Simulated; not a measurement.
# As2Mn2Rb2, a composed functional: a self-consistent calculation at fixed positions

Program: an electronic-structure code (development build), plane waves with its own PAW datasets. The cell matches entry 1521904 of the Crystallography Open Database, at 1.013 times its volume per atom.

## Input

Lengths are in Å, energies in eV and positions fractional. Keys for the starting density, mixing and convergence are left out.

```yaml
crystal:
  lattice:
    - [4.418895, 0.0, 0.0]
    - [0.0, 4.418895, 0.0]
    - [0.0, 0.0, 8.09863]
  atoms:
    - { symbol: As, position: [0.0, 0.5, 0.1884] }
    - { symbol: As, position: [0.5, 0.0, 0.8116] }
    - { symbol: Mn, position: [0.0, 0.0, 0.0] }
    - { symbol: Mn, position: [0.5, 0.5, 0.0] }
    - { symbol: Rb, position: [0.0, 0.5, 0.6434] }
    - { symbol: Rb, position: [0.5, 0.0, 0.3566] }
kpoints:
  mp_grid: { grid: [3, 3, 1], shift: [0, 0, 0] }
magnetization:
  spin_polarized: false
scf:
  occupations: { method: fermi_dirac, width: 0.0304 }
hamiltonian:
  pseudopotentials: { kind: paw }
  xc: { exchange: pbe, correlation: pbe, exx: { coeff: 0.134 } }
basis:
  ecutwfc: 420
```

## Result

The hybrid ran on the mesh above. Its free energy and density were then corrected to a 4×4×3 mesh, by adding the change that a PBE run showed between the two meshes.

- Free energy: -24043.5308 eV per cell, -4007.2551 eV per atom (its zero depends on the PAW datasets)
- Valence electrons: 78
- k-points at the start of the run: 3
- Spin: not polarised

Electrons near each atom are the smooth valence density's integral over a sphere (radii in Å: As 1.40, Mn 1.40, Rb 1.40). The spheres may overlap, only waves up to 11 Å⁻¹ are summed, and the values aren't ionic charges.

| Atom | Electrons |
|---|---|
| As 1 | 14.01 |
| As 2 | 14.01 |
| Mn 3 | 14.10 |
| Mn 4 | 14.10 |
| Rb 5 | 7.49 |
| Rb 6 | 7.49 |

Long-wave Fourier components of the smooth valence density, as the integral over the cell of the density times exp(-iG·r), in electrons:

| h k l | d, Å | Re | Im |
|---|---|---|---|
| 0 0 1 | 8.099 | 29.4 | 0.00 |
| 0 0 2 | 4.049 | 4.30 | 0.00 |
| 0 1 1 | 3.879 | 0.00 | 13.1 |
| 0 1 -1 | 3.879 | 0.00 | -13.1 |
| 1 0 1 | 3.879 | 0.00 | -13.1 |
| 1 0 -1 | 3.879 | 0.00 | 13.1 |
| 1 1 0 | 3.125 | -8.29 | 0.00 |
| 1 -1 0 | 3.125 | -8.29 | 0.00 |
| 0 1 2 | 2.985 | 0.00 | 21.9 |
| 0 1 -2 | 2.985 | 0.00 | -21.9 |
| 1 0 2 | 2.985 | 0.00 | -21.9 |
| 1 0 -2 | 2.985 | 0.00 | 21.9 |
| 1 1 1 | 2.915 | 18.1 | 0.00 |
| 1 1 -1 | 2.915 | 18.1 | 0.00 |

This state isn't known to be the ground state. Spin polarisation was switched off, and a magnetic state may lie much lower.
